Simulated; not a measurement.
# Zn5Y, PBE: a self-consistent calculation at fixed positions

Program: an electronic-structure code (development build), plane waves with its own PAW datasets. The cell is a crystal's, with a point defect. It was generated, and needn't be a real material.

## Input

Lengths are in Å, energies in eV and positions fractional. Keys for the starting density, mixing and convergence are left out.

```yaml
crystal:
  lattice:
    - [2.555769, 4.729984, -0.041193]
    - [-2.662213, 4.791439, 0.052081]
    - [-0.078828, 0.005313, 4.264268]
  atoms:
    - { symbol: Zn, position: [0.510358, 0.458646, 0.476227] }
    - { symbol: "Y", position: [0.528, 0.992723, 0.51028] }
    - { symbol: Zn, position: [0.028525, 0.450535, 0.501078] }
    - { symbol: Zn, position: [0.321991, 0.371422, 0.029793] }
    - { symbol: Zn, position: [0.700528, 0.648163, 0.991162] }
    - { symbol: Zn, position: [0.971742, 0.022137, 0.063144] }
kpoints:
  mp_grid: { grid: [4, 4, 4], shift: [0.5, 0.5, 0.5] }
magnetization:
  spin_polarized: false
scf:
  occupations: { method: fermi_dirac }
  lower_state_search: "off"
hamiltonian:
  pseudopotentials: { kind: paw }
  xc: pbe
basis:
  ecutwfc: 420
```

## Result

- Free energy: -20441.8711 eV per cell, -3406.9785 eV per atom (its zero depends on the PAW datasets)
- Energy extrapolated to zero smearing: -20441.8241 eV per cell
- Valence electrons: 71
- k-points at the start of the run: 32
- Spin: not polarised

Electrons near each atom are the smooth valence density's integral over a sphere (radii in Å: Zn 1.40, Y 1.40). The spheres may overlap, only waves up to 11 Å⁻¹ are summed, and the values aren't ionic charges.

| Atom | Electrons |
|---|---|
| Zn 1 | 11.48 |
| Y 2 | 9.29 |
| Zn 3 | 11.60 |
| Zn 4 | 11.50 |
| Zn 5 | 11.41 |
| Zn 6 | 10.96 |

Long-wave Fourier components of the smooth valence density, as its integral over the cell times exp(-iG·r), in electrons:

| h k l | d, Å | Re | Im |
|---|---|---|---|
| 1 1 0 | 4.760 | -7.27 | 3.34 |
| 0 1 0 | 4.618 | -14.8 | -5.97 |
| 1 0 0 | 4.530 | -5.30 | 2.50 |
| 0 0 1 | 4.262 | 1.70 | -6.05 |
| 0 1 1 | 3.185 | 5.55 | 3.39 |
| 1 1 1 | 3.178 | 8.00 | -4.78 |
| 1 1 -1 | 3.172 | 3.43 | 4.73 |
| 1 0 -1 | 3.153 | 8.26 | 3.73 |
| 0 1 -1 | 3.082 | 10.3 | 5.24 |
| 1 0 1 | 3.058 | 5.48 | 0.30 |
| 1 2 0 | 2.739 | 18.8 | -3.51 |
| 2 1 0 | 2.684 | 11.9 | -3.56 |
| 1 -1 0 | 2.607 | 18.4 | 4.38 |
| 2 2 0 | 2.380 | 16.9 | 6.37 |

This state isn't known to be the ground state.
